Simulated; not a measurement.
# SnF2N2H4, r2SCAN: a self-consistent calculation at fixed positions

Program: an electronic-structure code (development build), plane waves with its own PAW datasets. The cell matches entry 1519014 of the Crystallography Open Database, at 1.000 times its volume per atom.

## Input

Lengths are in Å, energies in eV and positions fractional. Keys for the starting density, mixing and convergence are left out.

```yaml
crystal:
  lattice:
    - [0.0, 3.25961, 0.0]
    - [5.364451, -1.629805, 0.0]
    - [1.369732, 0.0, -4.868755]
  atoms:
    - { symbol: Sn, position: [0.0, 0.0, 0.0] }
    - { symbol: F, position: [0.8812, 0.7624, 0.7537] }
    - { symbol: F, position: [0.1188, 0.2376, 0.2463] }
    - { symbol: "N", position: [0.6067, 0.2134, 0.7706] }
    - { symbol: "N", position: [0.3933, 0.7866, 0.2294] }
    - { symbol: H, position: [0.61, 0.22, 0.566] }
    - { symbol: H, position: [0.39, 0.78, 0.434] }
    - { symbol: H, position: [0.701, 0.402, 0.7762] }
    - { symbol: H, position: [0.299, 0.598, 0.2238] }
kpoints:
  mp_grid: { grid: [6, 4, 4], shift: [0.5, 0.5, 0.0] }
magnetization:
  spin_polarized: false
scf:
  occupations: { method: fermi_dirac, width: 0.0308 }
  lower_state_search: "off"
hamiltonian:
  pseudopotentials: { kind: paw }
  xc: r2scan
basis:
  ecutwfc: 500
```

## Result

- Free energy: -8495.4047 eV per cell, -943.9339 eV per atom (its zero depends on the PAW datasets)
- Energy extrapolated to zero smearing: -8495.4047 eV per cell
- Valence electrons: 42
- k-points at the start of the run: 48
- Spin: not polarised

Electrons near each atom are the smooth valence density's integral over a sphere (radii in Å: Sn 1.40, F 0.96, N 1.02, H 0.66). The spheres may overlap, only waves up to 11 Å⁻¹ are summed, and the values aren't ionic charges.

| Atom | Electrons |
|---|---|
| Sn 1 | 12.64 |
| F 2 | 6.75 |
| F 3 | 6.75 |
| N 4 | 5.39 |
| N 5 | 5.39 |
| H 6 | 0.93 |
| H 7 | 0.93 |
| H 8 | 0.95 |
| H 9 | 0.95 |

Long-wave Fourier components of the smooth valence density, as its integral over the cell times exp(-iG·r), in electrons:

| h k l | d, Å | Re | Im |
|---|---|---|---|
| 0 1 0 | 5.164 | 13.2 | 0.00 |
| 0 0 1 | 4.869 | 11.1 | 0.00 |
| 0 1 1 | 4.147 | 6.86 | 0.00 |
| 0 1 -1 | 3.143 | 11.3 | 0.00 |
| 1 0 0 | 3.108 | 9.71 | 0.00 |
| 1 -1 0 | 3.108 | 9.71 | 0.00 |
| 1 0 1 | 2.723 | -4.68 | 0.00 |
| 1 -1 -1 | 2.723 | -4.68 | 0.00 |
| 0 2 1 | 2.590 | 7.51 | 0.00 |
| 0 2 0 | 2.582 | -8.99 | 0.00 |
| 1 0 -1 | 2.528 | 18.6 | 0.00 |
| 1 -1 1 | 2.528 | 18.6 | 0.00 |
| 0 1 2 | 2.476 | 6.12 | 0.00 |
| 0 0 2 | 2.434 | -8.77 | 0.00 |

This state isn't known to be the ground state.
